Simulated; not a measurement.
# Bi4Cd2, r2SCAN with spin-orbit coupling: a self-consistent calculation at fixed positions

Program: an electronic-structure code (development build), plane waves with its own PAW datasets. The cell is a known structure type with other elements put in, then strained and with its atoms displaced. It was generated, and needn't be a real material.

## Input

Lengths are in Å, energies in eV and positions fractional. Keys for the starting density, mixing and convergence are left out.

```yaml
crystal:
  lattice:
    - [4.417536, -0.003217, -0.001025]
    - [-0.003217, 4.187487, -0.005869]
    - [-0.002121, -0.012148, 9.111387]
  atoms:
    - { symbol: Bi, position: [0.999769, 0.997563, 0.005506] }
    - { symbol: Bi, position: [0.491427, 0.495831, 0.997575] }
    - { symbol: Bi, position: [0.517583, 0.01308, 0.627257] }
    - { symbol: Bi, position: [0.002423, 0.499801, 0.368006] }
    - { symbol: Cd, position: [0.495702, 0.014541, 0.2779] }
    - { symbol: Cd, position: [0.997113, 0.503579, 0.71525] }
kpoints:
  mp_grid: { grid: [4, 4, 2], shift: [0.0, 0.0, 0.0] }
magnetization:
  noncollinear: true
  spin_orbit: true
scf:
  occupations: { method: fermi_dirac, width: 0.0235 }
hamiltonian:
  pseudopotentials: { kind: paw_fr }
  xc: r2scan
basis:
  ecutwfc: 500
```

## Result

- Free energy: -66028.2126 eV per cell, -11004.7021 eV per atom (its zero depends on the PAW datasets)
- Energy extrapolated to zero smearing: -66028.2093 eV per cell
- Valence electrons: 100
- k-points at the start of the run: 20
- Spin: spinor wavefunctions, with every site's spin moment under 0.01 μB

Electrons near each atom are the smooth valence density's integral over a sphere (radii in Å: Bi 1.40, Cd 1.40). The spheres may overlap, only waves up to 11 Å⁻¹ are summed, and the values aren't ionic charges.

| Atom | Electrons |
|---|---|
| Bi 1 | 12.95 |
| Bi 2 | 12.95 |
| Bi 3 | 12.84 |
| Bi 4 | 12.84 |
| Cd 5 | 18.69 |
| Cd 6 | 18.68 |

Long-wave Fourier components of the smooth valence density, as its integral over the cell times exp(-iG·r), in electrons:

| h k l | d, Å | Re | Im |
|---|---|---|---|
| 0 0 1 | 9.111 | 1.21 | -0.71 |
| 0 0 2 | 4.556 | -9.72 | -1.78 |
| 1 0 0 | 4.418 | 0.08 | 0.32 |
| 0 1 0 | 4.188 | -0.10 | -2.09 |
| 1 0 -1 | 3.976 | 1.13 | -16.7 |
| 1 0 1 | 3.974 | -2.08 | 14.3 |
| 0 1 -1 | 3.809 | 1.61 | 16.9 |
| 0 1 1 | 3.801 | -0.67 | -15.7 |
| 1 0 -2 | 3.172 | -1.35 | -5.48 |
| 1 0 2 | 3.171 | 1.26 | 4.79 |
| 0 1 -2 | 3.087 | 0.15 | 7.37 |
| 0 1 2 | 3.079 | -0.02 | -5.68 |
| 1 -1 0 | 3.041 | -27.0 | -1.70 |
| 0 0 3 | 3.037 | 43.3 | 1.06 |

This state isn't known to be the ground state.
